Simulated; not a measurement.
# TbSe, PBE: a self-consistent calculation at fixed positions

Program: an electronic-structure code (development build), plane waves with its own PAW datasets. The cell is a known structure type with other elements put in, then strained and with its atoms displaced. It was generated, and needn't be a real material.

## Input

Lengths are in Å, energies in eV and positions fractional. Keys for the starting density, mixing and convergence are left out.

```yaml
crystal:
  lattice:
    - [0.051659, 2.77198, 2.784282]
    - [2.923949, -0.050136, 2.886077]
    - [2.890893, 2.840719, -0.01708]
  atoms:
    - { symbol: Tb, position: [0.029336, 0.013042, 0.968658] }
    - { symbol: Se, position: [0.525182, 0.497002, 0.490891] }
kpoints:
  mp_grid: { grid: [6, 5, 5], shift: [0.0, 0.5, 0.0] }
magnetization:
  spin_polarized: false
scf:
  occupations: { method: fermi_dirac }
  lower_state_search: "off"
hamiltonian:
  pseudopotentials: { kind: paw }
  xc: pbe
basis:
  ecutwfc: 420
```

## Result

- Free energy: -15411.7559 eV per cell, -7705.8779 eV per atom (its zero depends on the PAW datasets)
- Energy extrapolated to zero smearing: -15411.3591 eV per cell
- Valence electrons: 35
- k-points at the start of the run: 76
- Spin: not polarised

Electrons near each atom are the smooth valence density's integral over a sphere (radii in Å: Tb 1.40, Se 1.40). The spheres may overlap, only waves up to 11 Å⁻¹ are summed, and the values aren't ionic charges.

| Atom | Electrons |
|---|---|
| Tb 1 | 16.95 |
| Se 2 | 15.24 |

Long-wave Fourier components of the smooth valence density, as its integral over the cell times exp(-iG·r), in electrons:

| h k l | d, Å | Re | Im |
|---|---|---|---|
| 0 1 0 | 3.364 | 0.89 | -1.26 |
| 0 0 1 | 3.313 | 0.69 | 1.80 |
| 1 1 1 | 3.285 | 0.91 | 0.09 |
| 1 0 0 | 3.207 | 0.80 | -0.45 |
| 0 1 1 | 2.881 | 21.9 | 2.11 |
| 1 1 0 | 2.841 | 21.2 | -4.40 |
| 1 0 1 | 2.829 | 21.6 | -0.92 |
| 1 2 1 | 2.054 | 15.9 | -1.71 |
| 0 1 -1 | 2.048 | 15.6 | -2.50 |
| 1 1 2 | 2.026 | 15.7 | 0.80 |
| 1 -1 0 | 2.011 | 15.4 | -2.17 |
| 1 0 -1 | 1.993 | 14.7 | -4.52 |
| 2 1 1 | 1.964 | 14.7 | -3.71 |
| 0 2 1 | 1.750 | -0.32 | -0.43 |

This state isn't known to be the ground state.
